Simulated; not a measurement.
# LiZn11F24, r2SCAN: a self-consistent calculation at fixed positions

Program: an electronic-structure code (development build), plane waves with its own PAW datasets. The cell is a crystal's, with a point defect. It was generated, and needn't be a real material.

## Input

Lengths are in Å, energies in eV and positions fractional. Keys for the starting density, mixing and convergence are left out.

```yaml
crystal:
  lattice:
    - [4.76083389, 4.76083389, 0.0]
    - [-4.76083389, 4.76083389, 0.0]
    - [0.0, 0.0, 9.4264511]
  atoms:
    - { symbol: Li, position: [0.0, 0.0, 0.0] }
    - { symbol: Zn, position: [0.0, 0.0, 0.333333333] }
    - { symbol: Zn, position: [0.0, 0.0, 0.666666667] }
    - { symbol: Zn, position: [0.5, 0.5, 0.0] }
    - { symbol: Zn, position: [0.5, 0.5, 0.333333333] }
    - { symbol: Zn, position: [0.5, 0.5, 0.666666667] }
    - { symbol: Zn, position: [0.5, 0.0, 0.166666667] }
    - { symbol: Zn, position: [0.5, 0.0, 0.5] }
    - { symbol: Zn, position: [0.5, 0.0, 0.833333333] }
    - { symbol: Zn, position: [0.0, 0.5, 0.166666667] }
    - { symbol: Zn, position: [0.0, 0.5, 0.5] }
    - { symbol: Zn, position: [0.0, 0.5, 0.833333333] }
    - { symbol: F, position: [0.298259419, 0.0, 0.0], spin: 0.1667 }
    - { symbol: F, position: [0.304, 0.0, 0.333333333] }
    - { symbol: F, position: [0.304, 0.0, 0.666666667] }
    - { symbol: F, position: [0.804, 0.5, 0.0] }
    - { symbol: F, position: [0.804, 0.5, 0.333333333] }
    - { symbol: F, position: [0.804, 0.5, 0.666666667] }
    - { symbol: F, position: [0.701740581, 0.0, 0.0], spin: 0.1667 }
    - { symbol: F, position: [0.696, 0.0, 0.333333333] }
    - { symbol: F, position: [0.696, 0.0, 0.666666667] }
    - { symbol: F, position: [0.196, 0.5, 0.0] }
    - { symbol: F, position: [0.196, 0.5, 0.333333333] }
    - { symbol: F, position: [0.196, 0.5, 0.666666667] }
    - { symbol: F, position: [0.5, 0.696, 0.166666667] }
    - { symbol: F, position: [0.5, 0.696, 0.5] }
    - { symbol: F, position: [0.5, 0.696, 0.833333333] }
    - { symbol: F, position: [0.0, 0.192307814, 0.163527053], spin: 0.1667 }
    - { symbol: F, position: [0.0, 0.196, 0.5] }
    - { symbol: F, position: [0.0, 0.192307814, 0.836472947], spin: 0.1667 }
    - { symbol: F, position: [0.5, 0.304, 0.166666667] }
    - { symbol: F, position: [0.5, 0.304, 0.5] }
    - { symbol: F, position: [0.5, 0.304, 0.833333333] }
    - { symbol: F, position: [0.0, 0.807692186, 0.163527053], spin: 0.1667 }
    - { symbol: F, position: [0.0, 0.804, 0.5] }
    - { symbol: F, position: [0.0, 0.807692186, 0.836472947], spin: 0.1667 }
kpoints:
  mp_grid: { grid: [3, 3, 2], shift: [0.0, 0.0, 0.0] }
magnetization:
  spin_polarized: true
scf:
  occupations: { method: fermi_dirac, width: 0.0349 }
hamiltonian:
  pseudopotentials: { kind: paw }
  xc: r2scan
basis:
  ecutwfc: 500
```

## Result

- Free energy: -56243.2379 eV per cell, -1562.3122 eV per atom (its zero depends on the PAW datasets)
- Energy extrapolated to zero smearing: -56243.2089 eV per cell
- Valence electrons: 303
- k-points at the start of the run: 8
- Spin: collinear

Electrons near each atom are the smooth valence density's integral over a sphere (radii in Å: Li 1.40, Zn 1.40, F 0.96). The spheres may overlap, only waves up to 11 Å⁻¹ are summed, and the values aren't ionic charges. The spin moments are the program's own, from other spheres that don't overlap.

| Atom | Electrons | Spin moment, μB |
|---|---|---|
| Li 1 | 3.50 | 0.00 |
| Zn 2 | 11.41 | 0.04 |
| Zn 3 | 11.41 | 0.04 |
| Zn 4 | 11.43 | 0.02 |
| Zn 5 | 11.45 | 0.01 |
| Zn 6 | 11.45 | 0.01 |
| Zn 7 | 11.38 | 0.04 |
| Zn 8 | 11.45 | 0.01 |
| Zn 9 | 11.38 | 0.04 |
| Zn 10 | 11.37 | 0.06 |
| Zn 11 | 11.44 | 0.01 |
| Zn 12 | 11.37 | 0.06 |
| F 13 | 6.72 | 0.06 |
| F 14 | 6.76 | 0.02 |
| F 15 | 6.76 | 0.02 |
| F 16 | 6.76 | 0.03 |
| F 17 | 6.76 | 0.01 |
| F 18 | 6.76 | 0.01 |
| F 19 | 6.72 | 0.06 |
| F 20 | 6.76 | 0.02 |
| F 21 | 6.76 | 0.02 |
| F 22 | 6.76 | 0.03 |
| F 23 | 6.76 | 0.01 |
| F 24 | 6.76 | 0.01 |
| F 25 | 6.76 | 0.01 |
| F 26 | 6.77 | 0.00 |
| F 27 | 6.76 | 0.01 |
| F 28 | 6.72 | 0.08 |
| F 29 | 6.76 | 0.02 |
| F 30 | 6.72 | 0.08 |
| F 31 | 6.76 | 0.01 |
| F 32 | 6.77 | 0.00 |
| F 33 | 6.76 | 0.01 |
| F 34 | 6.72 | 0.08 |
| F 35 | 6.76 | 0.02 |
| F 36 | 6.72 | 0.08 |

Long-wave Fourier components of the smooth valence density, as its integral over the cell times exp(-iG·r), in electrons:

| h k l | d, Å | Re | Im |
|---|---|---|---|
| 0 0 1 | 9.427 | -7.98 | 0.00 |
| 0 1 0 | 6.733 | -7.53 | 0.00 |
| 1 0 0 | 6.733 | -7.74 | 0.00 |
| 0 1 1 | 5.479 | -7.35 | 0.00 |
| 0 1 -1 | 5.479 | -7.35 | 0.00 |
| 1 0 1 | 5.479 | -6.99 | 0.00 |
| 1 0 -1 | 5.479 | -6.99 | 0.00 |
| 1 1 0 | 4.761 | -6.63 | 0.00 |
| 1 -1 0 | 4.761 | -6.63 | 0.00 |
| 0 0 2 | 4.713 | -6.70 | 0.00 |
| 1 1 1 | 4.250 | -6.55 | 0.00 |
| 1 1 -1 | 4.250 | -6.55 | 0.00 |
| 1 -1 1 | 4.250 | -6.55 | 0.00 |
| 1 -1 -1 | 4.250 | -6.55 | 0.00 |

This state isn't known to be the ground state.
